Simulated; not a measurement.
# O4K3Ag4, a composed functional: a self-consistent calculation at fixed positions

Program: an electronic-structure code (development build), plane waves with its own PAW datasets. The cell is a crystal's, with a point defect. It was generated, and needn't be a real material.

## Input

Lengths are in Å, energies in eV and positions fractional. Keys for the starting density, mixing and convergence are left out.

```yaml
crystal:
  lattice:
    - [-0.003492, 0.004372, 5.436039]
    - [4.932889, -4.939539, 2.710869]
    - [4.933935, 4.937093, -2.717219]
  atoms:
    - { symbol: O, position: [0.035784, 0.272582, 0.299008] }
    - { symbol: O, position: [0.339594, 0.691375, 0.341669] }
    - { symbol: O, position: [0.042782, 0.67915, 0.704909] }
    - { symbol: O, position: [0.698309, 0.267442, 0.691452] }
    - { symbol: K, position: [0.549335, 0.669615, 0.679041] }
    - { symbol: K, position: [0.121107, 0.362947, 0.665634] }
    - { symbol: K, position: [0.841169, 0.664666, 0.303855] }
    - { symbol: Ag, position: [0.148478, 0.003878, 0.274871] }
    - { symbol: Ag, position: [0.132278, 0.729137, 0.968646] }
    - { symbol: Ag, position: [0.845451, 0.951973, 0.649168] }
    - { symbol: Ag, position: [0.877086, 0.300079, 0.006262] }
kpoints:
  mp_grid: { grid: [4, 3, 3], shift: [0.0, 0.5, 0.5] }
magnetization:
  spin_polarized: false
scf:
  occupations: { method: fermi_dirac }
  lower_state_search: "off"
hamiltonian:
  pseudopotentials: { kind: paw }
  xc: { exchange: pbe, correlation: vwn5 }
basis:
  ecutwfc: 420
```

## Result

- Free energy: -37550.3643 eV per cell, -3413.6695 eV per atom (its zero depends on the PAW datasets)
- Energy extrapolated to zero smearing: -37550.2415 eV per cell
- Valence electrons: 127
- k-points at the start of the run: 19
- Spin: not polarised

Electrons near each atom are the smooth valence density's integral over a sphere (radii in Å: O 0.95, K 1.40, Ag 1.40). The spheres may overlap, only waves up to 11 Å⁻¹ are summed, and the values aren't ionic charges.

| Atom | Electrons |
|---|---|
| O 1 | 5.62 |
| O 2 | 5.47 |
| O 3 | 5.77 |
| O 4 | 5.48 |
| K 5 | 7.94 |
| K 6 | 7.96 |
| K 7 | 7.88 |
| Ag 8 | 18.27 |
| Ag 9 | 18.27 |
| Ag 10 | 18.19 |
| Ag 11 | 18.06 |

Long-wave Fourier components of the smooth valence density, as its integral over the cell times exp(-iG·r), in electrons:

| h k l | d, Å | Re | Im |
|---|---|---|---|
| 0 1 0 | 6.984 | 7.34 | 12.1 |
| 0 0 1 | 6.980 | 2.75 | 6.50 |
| 0 1 -1 | 4.941 | -7.66 | 2.79 |
| 0 1 1 | 4.933 | -15.2 | -12.6 |
| 1 0 0 | 4.766 | 48.6 | 0.66 |
| 1 0 -1 | 4.764 | 34.9 | -0.55 |
| 1 1 -1 | 4.760 | 47.2 | -5.58 |
| 1 1 0 | 4.759 | 26.8 | -6.51 |
| 0 2 0 | 3.492 | -22.3 | 2.98 |
| 0 0 2 | 3.490 | -15.4 | -9.21 |
| 1 -1 0 | 3.432 | -7.38 | 3.70 |
| 1 -1 -1 | 3.430 | -14.1 | -4.51 |
| 1 0 1 | 3.429 | -7.35 | -8.20 |
| 1 0 -2 | 3.427 | -18.8 | 5.33 |

This state isn't known to be the ground state.
